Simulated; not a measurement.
# N3H3Na3, PBE: a self-consistent calculation at fixed positions

Program: an electronic-structure code (development build), plane waves with its own PAW datasets. The cell is a known structure type with other elements put in, at an estimated volume. It was generated, and needn't be a real material.

## Input

Lengths are in Å, energies in eV and positions fractional. Keys for the starting density, mixing and convergence are left out.

```yaml
crystal:
  lattice:
    - [3.058488, 5.297456, 0.0]
    - [-3.058488, 5.297456, 0.0]
    - [0.0, 0.0, 3.602391]
  atoms:
    - { symbol: "N", position: [0.58525, 0.41475, 0.5] }
    - { symbol: "N", position: [0.41475, 0.0, 0.5] }
    - { symbol: "N", position: [0.0, 0.58525, 0.5] }
    - { symbol: H, position: [0.33333, 0.33334, 0.0] }
    - { symbol: H, position: [0.66667, 0.66666, 0.0] }
    - { symbol: Na, position: [0.238, 0.762, 0.0] }
    - { symbol: Na, position: [0.762, 0.0, 0.0] }
    - { symbol: Na, position: [0.0, 0.238, 0.0] }
    - { symbol: H, position: [0.0, 0.0, 0.5] }
kpoints:
  mp_grid: { grid: [4, 4, 5], shift: [0.0, 0.0, 0.0] }
magnetization:
  spin_polarized: false
scf:
  occupations: { method: cold, width: 0.1972 }
  lower_state_search: "off"
hamiltonian:
  pseudopotentials: { kind: paw }
  xc: pbe
basis:
  ecutwfc: 420
```

## Result

- Free energy: -5642.9713 eV per cell, -626.9968 eV per atom (its zero depends on the PAW datasets)
- Energy extrapolated to zero smearing: -5642.9842 eV per cell
- Valence electrons: 45
- k-points at the start of the run: 12
- Spin: not polarised

Electrons near each atom are the smooth valence density's integral over a sphere (radii in Å: N 1.02, H 0.66, Na 1.40). The spheres may overlap, only waves up to 11 Å⁻¹ are summed, and the values aren't ionic charges.

| Atom | Electrons |
|---|---|
| N 1 | 4.17 |
| N 2 | 4.17 |
| N 3 | 4.17 |
| H 4 | 0.42 |
| H 5 | 0.42 |
| Na 6 | 8.30 |
| Na 7 | 8.30 |
| Na 8 | 8.30 |
| H 9 | 0.56 |

Long-wave Fourier components of the smooth valence density, as its integral over the cell times exp(-iG·r), in electrons:

| h k l | d, Å | Re | Im |
|---|---|---|---|
| 1 1 0 | 5.298 | 5.90 | 0.00 |
| 0 1 0 | 5.298 | 5.90 | 0.00 |
| 1 0 0 | 5.298 | 5.90 | 0.00 |
| 0 0 1 | 3.602 | 10.6 | 0.00 |
| 1 2 0 | 3.058 | -7.91 | 6.06 |
| 2 1 0 | 3.058 | -7.91 | -6.06 |
| 1 -1 0 | 3.058 | -7.91 | 6.06 |
| 0 1 1 | 2.979 | 8.59 | 0.00 |
| 0 1 -1 | 2.979 | 8.59 | 0.00 |
| 1 0 1 | 2.979 | 8.59 | 0.00 |
| 1 0 -1 | 2.979 | 8.59 | 0.00 |
| 1 1 1 | 2.979 | 8.59 | 0.00 |
| 1 1 -1 | 2.979 | 8.59 | 0.00 |
| 2 2 0 | 2.649 | -0.40 | 0.00 |

This state isn't known to be the ground state.
